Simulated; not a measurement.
# SeTh, PBE: a self-consistent calculation at fixed positions

Program: an electronic-structure code (development build), plane waves with its own PAW datasets. The cell is a known structure type with other elements put in, at an estimated volume. It was generated, and needn't be a real material.

## Input

Lengths are in Å, energies in eV and positions fractional. Keys for the starting density, mixing and convergence are left out.

```yaml
crystal:
  lattice:
    - [0.0, 2.963874, 2.963874]
    - [2.963874, 0.0, 2.963874]
    - [2.963874, 2.963874, 0.0]
  atoms:
    - { symbol: Se, position: [0.0, 0.0, 0.0] }
    - { symbol: Th, position: [0.5, 0.5, 0.5] }
kpoints:
  mp_grid: { grid: [5, 5, 5], shift: [0.0, 0.0, 0.0] }
magnetization:
  spin_polarized: false
scf:
  occupations: { method: gaussian, width: 0.1909 }
  lower_state_search: "off"
hamiltonian:
  pseudopotentials: { kind: paw }
  xc: pbe
basis:
  ecutwfc: 420
```

## Result

- Free energy: -18705.8035 eV per cell, -9352.9018 eV per atom (its zero depends on the PAW datasets)
- Energy extrapolated to zero smearing: -18705.7802 eV per cell
- Valence electrons: 28
- k-points at the start of the run: 10
- Spin: not polarised

Electrons near each atom are the smooth valence density's integral over a sphere (radii in Å: Se 1.40, Th 1.40). The spheres may overlap, only waves up to 11 Å⁻¹ are summed, and the values aren't ionic charges.

| Atom | Electrons |
|---|---|
| Se 1 | 15.33 |
| Th 2 | 8.57 |

Long-wave Fourier components of the smooth valence density, as its integral over the cell times exp(-iG·r), in electrons:

| h k l | d, Å | Re | Im |
|---|---|---|---|
| 0 0 1 | 3.422 | 6.92 | 0.00 |
| 0 1 0 | 3.422 | 6.92 | 0.00 |
| 1 0 0 | 3.422 | 6.92 | 0.00 |
| 1 1 1 | 3.422 | 6.92 | 0.00 |
| 0 1 1 | 2.964 | 14.5 | 0.00 |
| 1 0 1 | 2.964 | 14.5 | 0.00 |
| 1 1 0 | 2.964 | 14.5 | 0.00 |
| 1 2 1 | 2.096 | 9.49 | 0.00 |
| 2 1 1 | 2.096 | 9.49 | 0.00 |
| 0 1 -1 | 2.096 | 9.49 | 0.00 |
| 1 0 -1 | 2.096 | 9.49 | 0.00 |
| 1 1 2 | 2.096 | 9.49 | 0.00 |
| 1 -1 0 | 2.096 | 9.49 | 0.00 |
| 0 1 2 | 1.787 | 6.37 | 0.00 |

This state isn't known to be the ground state.
